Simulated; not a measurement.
# O3LaW, PBEsol with spin-orbit coupling: a self-consistent calculation at fixed positions

Program: an electronic-structure code (development build), plane waves with its own PAW datasets. The cell is a known structure type with other elements put in, at an estimated volume. It was generated, and needn't be a real material.

## Input

Lengths are in Å, energies in eV and positions fractional. Keys for the starting density, mixing and convergence are left out.

```yaml
crystal:
  lattice:
    - [4.019114, 0.0, 0.0]
    - [0.0, 4.019114, 0.0]
    - [0.0, 0.0, 4.019114]
  atoms:
    - { symbol: O, position: [0.5, 0.5, 0.0] }
    - { symbol: O, position: [0.0, 0.5, 0.5] }
    - { symbol: O, position: [0.5, 0.0, 0.5] }
    - { symbol: La, position: [0.0, 0.0, 0.0] }
    - { symbol: W, position: [0.5, 0.5, 0.5], spin: 1, spin_axis: [0.0, 0.0, 1.0] }
kpoints:
  mp_grid: { grid: [5, 5, 5], shift: [0.0, 0.0, 0.0] }
magnetization:
  noncollinear: true
  spin_orbit: true
scf:
  occupations: { method: fermi_dirac }
hamiltonian:
  pseudopotentials: { kind: paw_fr }
  xc: pbesol
basis:
  ecutwfc: 420
```

## Result

- Free energy: -18133.8589 eV per cell, -3626.7718 eV per atom (its zero depends on the PAW datasets)
- Energy extrapolated to zero smearing: -18133.7949 eV per cell
- Valence electrons: 43
- k-points at the start of the run: 18
- Spin: spinor wavefunctions, with every site's spin moment under 0.01 μB

Electrons near each atom are the smooth valence density's integral over a sphere (radii in Å: O 0.95, La 1.40, W 1.40). The spheres may overlap, only waves up to 11 Å⁻¹ are summed, and the values aren't ionic charges.

| Atom | Electrons |
|---|---|
| O 1 | 5.74 |
| O 2 | 5.74 |
| O 3 | 5.74 |
| La 4 | 8.19 |
| W 5 | 13.18 |

Long-wave Fourier components of the smooth valence density, as its integral over the cell times exp(-iG·r), in electrons:

| h k l | d, Å | Re | Im |
|---|---|---|---|
| 0 0 1 | 4.019 | -8.60 | 0.00 |
| 0 1 0 | 4.019 | -8.60 | 0.00 |
| 1 0 0 | 4.019 | -8.60 | 0.00 |
| 0 1 1 | 2.842 | 6.21 | 0.00 |
| 0 1 -1 | 2.842 | 6.21 | 0.00 |
| 1 0 1 | 2.842 | 6.21 | 0.00 |
| 1 0 -1 | 2.842 | 6.21 | 0.00 |
| 1 1 0 | 2.842 | 6.21 | 0.00 |
| 1 -1 0 | 2.842 | 6.21 | 0.00 |
| 1 1 1 | 2.320 | 7.96 | 0.00 |
| 1 1 -1 | 2.320 | 7.96 | 0.00 |
| 1 -1 1 | 2.320 | 7.96 | 0.00 |
| 1 -1 -1 | 2.320 | 7.96 | 0.00 |
| 0 0 2 | 2.010 | 14.5 | 0.00 |

This state isn't known to be the ground state.
